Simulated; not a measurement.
# Se4H2Fe2, PBE: a self-consistent calculation at fixed positions

Program: an electronic-structure code (development build), plane waves with its own PAW datasets. The cell is a known structure type with other elements put in, at an estimated volume. It was generated, and needn't be a real material.

## Input

Lengths are in Å, energies in eV and positions fractional. Keys for the starting density, mixing and convergence are left out.

```yaml
crystal:
  lattice:
    - [0.0, 0.0, 5.258798]
    - [6.086572, 0.0, 0.0]
    - [3.043286, 5.273406, -2.629399]
  atoms:
    - { symbol: Se, position: [0.865, 0.085, 0.23] }
    - { symbol: Se, position: [0.635, 0.915, 0.77] }
    - { symbol: Se, position: [0.135, 0.315, 0.77] }
    - { symbol: Se, position: [0.365, 0.685, 0.23] }
    - { symbol: H, position: [0.28, 0.72, 0.56] }
    - { symbol: H, position: [0.72, 0.28, 0.44] }
    - { symbol: Fe, position: [0.0, 0.0, 0.0] }
    - { symbol: Fe, position: [0.5, 0.0, 0.0] }
kpoints:
  mp_grid: { grid: [4, 4, 4], shift: [0.0, 0.0, 0.5] }
magnetization:
  spin_polarized: false
scf:
  occupations: { method: cold, width: 0.0418 }
  lower_state_search: "off"
hamiltonian:
  pseudopotentials: { kind: paw }
  xc: pbe
basis:
  ecutwfc: 420
```

## Result

- Free energy: -30865.9593 eV per cell, -3858.2449 eV per atom (its zero depends on the PAW datasets)
- Energy extrapolated to zero smearing: -30865.9595 eV per cell
- Valence electrons: 98
- k-points at the start of the run: 17
- Spin: not polarised

Electrons near each atom are the smooth valence density's integral over a sphere (radii in Å: Se 1.40, H 0.66, Fe 1.40). The spheres may overlap, only waves up to 11 Å⁻¹ are summed, and the values aren't ionic charges.

| Atom | Electrons |
|---|---|
| Se 1 | 15.17 |
| Se 2 | 15.17 |
| Se 3 | 15.17 |
| Se 4 | 15.17 |
| H 5 | 0.48 |
| H 6 | 0.48 |
| Fe 7 | 16.68 |
| Fe 8 | 16.69 |

Long-wave Fourier components of the smooth valence density, as its integral over the cell times exp(-iG·r), in electrons:

| h k l | d, Å | Re | Im |
|---|---|---|---|
| 0 0 1 | 5.273 | 33.6 | 0.00 |
| 0 1 0 | 5.272 | 40.8 | 0.00 |
| 0 1 1 | 5.272 | 40.8 | 0.00 |
| 1 0 0 | 4.706 | -0.33 | 0.00 |
| 1 0 -1 | 4.706 | -0.33 | 0.00 |
| 1 1 0 | 3.979 | 1.58 | 0.00 |
| 1 -1 -1 | 3.979 | 1.58 | 0.00 |
| 1 1 1 | 3.176 | -1.25 | -42.3 |
| 1 1 -1 | 3.176 | -1.25 | 42.3 |
| 1 -1 0 | 3.176 | -1.25 | 42.3 |
| 1 -1 -2 | 3.176 | -1.25 | -42.3 |
| 0 1 2 | 3.044 | 16.2 | 0.00 |
| 0 1 -1 | 3.044 | 16.2 | 0.00 |
| 0 2 1 | 3.043 | -10.9 | 0.00 |

This state isn't known to be the ground state.
